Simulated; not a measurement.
# F2, r2SCAN: a self-consistent calculation at fixed positions

Program: an electronic-structure code (development build), plane waves with its own PAW datasets. The cell is a crystal's, with a point defect. It was generated, and needn't be a real material.

## Input

Lengths are in Å, energies in eV and positions fractional. Keys for the starting density, mixing and convergence are left out.

```yaml
crystal:
  lattice:
    - [-0.065006, 2.692753, 2.782197]
    - [2.699642, -0.037249, 2.75444]
    - [2.75434, 2.719695, -0.091948]
  atoms:
    - { symbol: F, position: [0.253576, 0.208448, 0.25194] }
    - { symbol: F, position: [0.736935, 0.695298, 0.785299] }
kpoints:
  mp_grid: { grid: [6, 6, 6], shift: [0.5, 0.0, 0.5] }
magnetization:
  spin_polarized: false
scf:
  occupations: { method: fermi_dirac, width: 0.0632 }
  lower_state_search: "off"
hamiltonian:
  pseudopotentials: { kind: paw }
  xc: r2scan
basis:
  ecutwfc: 500
```

## Result

- Free energy: -1610.5244 eV per cell, -805.2622 eV per atom (its zero depends on the PAW datasets)
- Energy extrapolated to zero smearing: -1610.4613 eV per cell
- Valence electrons: 14
- k-points at the start of the run: 108
- Spin: not polarised

Electrons near each atom are the smooth valence density's integral over a sphere (radii in Å: F 0.96). The spheres may overlap, only waves up to 11 Å⁻¹ are summed, and the values aren't ionic charges.

| Atom | Electrons |
|---|---|
| F 1 | 6.24 |
| F 2 | 6.24 |

Long-wave Fourier components of the smooth valence density, as its integral over the cell times exp(-iG·r), in electrons:

| h k l | d, Å | Re | Im |
|---|---|---|---|
| 0 0 1 | 3.258 | 1.14 | -0.13 |
| 1 0 0 | 3.217 | -0.57 | -0.02 |
| 0 1 0 | 3.176 | -0.43 | -0.13 |
| 1 1 1 | 3.119 | -0.12 | -0.03 |
| 1 1 0 | 2.812 | -9.50 | -3.28 |
| 0 1 1 | 2.758 | -9.79 | -1.84 |
| 1 0 1 | 2.724 | -9.87 | 0.86 |
| 1 0 -1 | 2.013 | 7.52 | 1.11 |
| 0 1 -1 | 1.980 | 6.84 | 3.05 |
| 1 -1 0 | 1.942 | 7.16 | -2.00 |
| 2 1 1 | 1.934 | 7.15 | 1.79 |
| 1 1 2 | 1.934 | 7.30 | 0.72 |
| 1 2 1 | 1.928 | 6.37 | 3.63 |
| 1 1 -1 | 1.719 | -1.13 | -0.54 |

This state isn't known to be the ground state.
